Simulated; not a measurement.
# Si4P6, r2SCAN: a self-consistent calculation at fixed positions

Program: an electronic-structure code (development build), plane waves with its own PAW datasets. The cell is disordered. It was generated, and needn't be a real material.

## Input

Lengths are in Å, energies in eV and positions fractional. Keys for the starting density, mixing and convergence are left out.

```yaml
crystal:
  lattice:
    - [5.142318, -1.066954, -0.086917]
    - [0.17981, 6.156517, 0.629502]
    - [0.0433, 0.586296, 5.858426]
  atoms:
    - { symbol: Si, position: [0.085917, 0.355247, 0.871834] }
    - { symbol: Si, position: [0.539044, 0.659255, 0.812924] }
    - { symbol: Si, position: [0.272193, 0.585725, 0.215739] }
    - { symbol: Si, position: [0.717606, 0.995835, 0.036162] }
    - { symbol: P, position: [0.707372, 0.345288, 0.239358] }
    - { symbol: P, position: [0.093892, 0.186834, 0.48078] }
    - { symbol: P, position: [0.43712, 0.934409, 0.42235] }
    - { symbol: P, position: [0.912252, 0.636432, 0.515691] }
    - { symbol: P, position: [0.154891, 0.910763, 0.876596] }
    - { symbol: P, position: [0.553253, 0.2756, 0.676695] }
kpoints:
  mp_grid: { grid: [4, 3, 3], shift: [0.5, 0.5, 0.5] }
magnetization:
  spin_polarized: false
scf:
  occupations: { method: fermi_dirac, width: 0.1154 }
  lower_state_search: "off"
hamiltonian:
  pseudopotentials: { kind: paw }
  xc: r2scan
basis:
  ecutwfc: 500
```

## Result

- Free energy: -7102.7482 eV per cell, -710.2748 eV per atom (its zero depends on the PAW datasets)
- Energy extrapolated to zero smearing: -7102.6401 eV per cell
- Valence electrons: 46
- k-points at the start of the run: 18
- Spin: not polarised

Electrons near each atom are the smooth valence density's integral over a sphere (radii in Å: Si 1.40, P 1.39). The spheres may overlap, only waves up to 11 Å⁻¹ are summed, and the values aren't ionic charges.

| Atom | Electrons |
|---|---|
| Si 1 | 2.99 |
| Si 2 | 3.03 |
| Si 3 | 3.00 |
| Si 4 | 3.00 |
| P 5 | 4.22 |
| P 6 | 4.24 |
| P 7 | 4.21 |
| P 8 | 4.18 |
| P 9 | 4.21 |
| P 10 | 4.28 |

Long-wave Fourier components of the smooth valence density, as its integral over the cell times exp(-iG·r), in electrons:

| h k l | d, Å | Re | Im |
|---|---|---|---|
| 0 1 0 | 5.974 | 0.08 | -2.28 |
| 0 0 1 | 5.768 | -3.19 | 1.63 |
| 1 0 0 | 5.171 | -0.73 | -0.56 |
| 0 1 1 | 4.635 | 0.32 | 2.40 |
| 1 -1 0 | 4.295 | -3.18 | -1.99 |
| 1 0 1 | 3.862 | 1.25 | 0.47 |
| 1 0 -1 | 3.839 | -1.58 | -0.41 |
| 0 1 -1 | 3.791 | 0.83 | 0.66 |
| 1 -1 -1 | 3.697 | -1.47 | -0.14 |
| 1 1 0 | 3.613 | 0.86 | -2.27 |
| 1 1 1 | 3.249 | 3.74 | 1.42 |
| 1 -1 1 | 3.238 | 2.15 | 5.71 |
| 0 2 0 | 2.987 | -1.01 | 1.25 |
| 1 1 -1 | 2.904 | 3.35 | 1.62 |

This state isn't known to be the ground state.
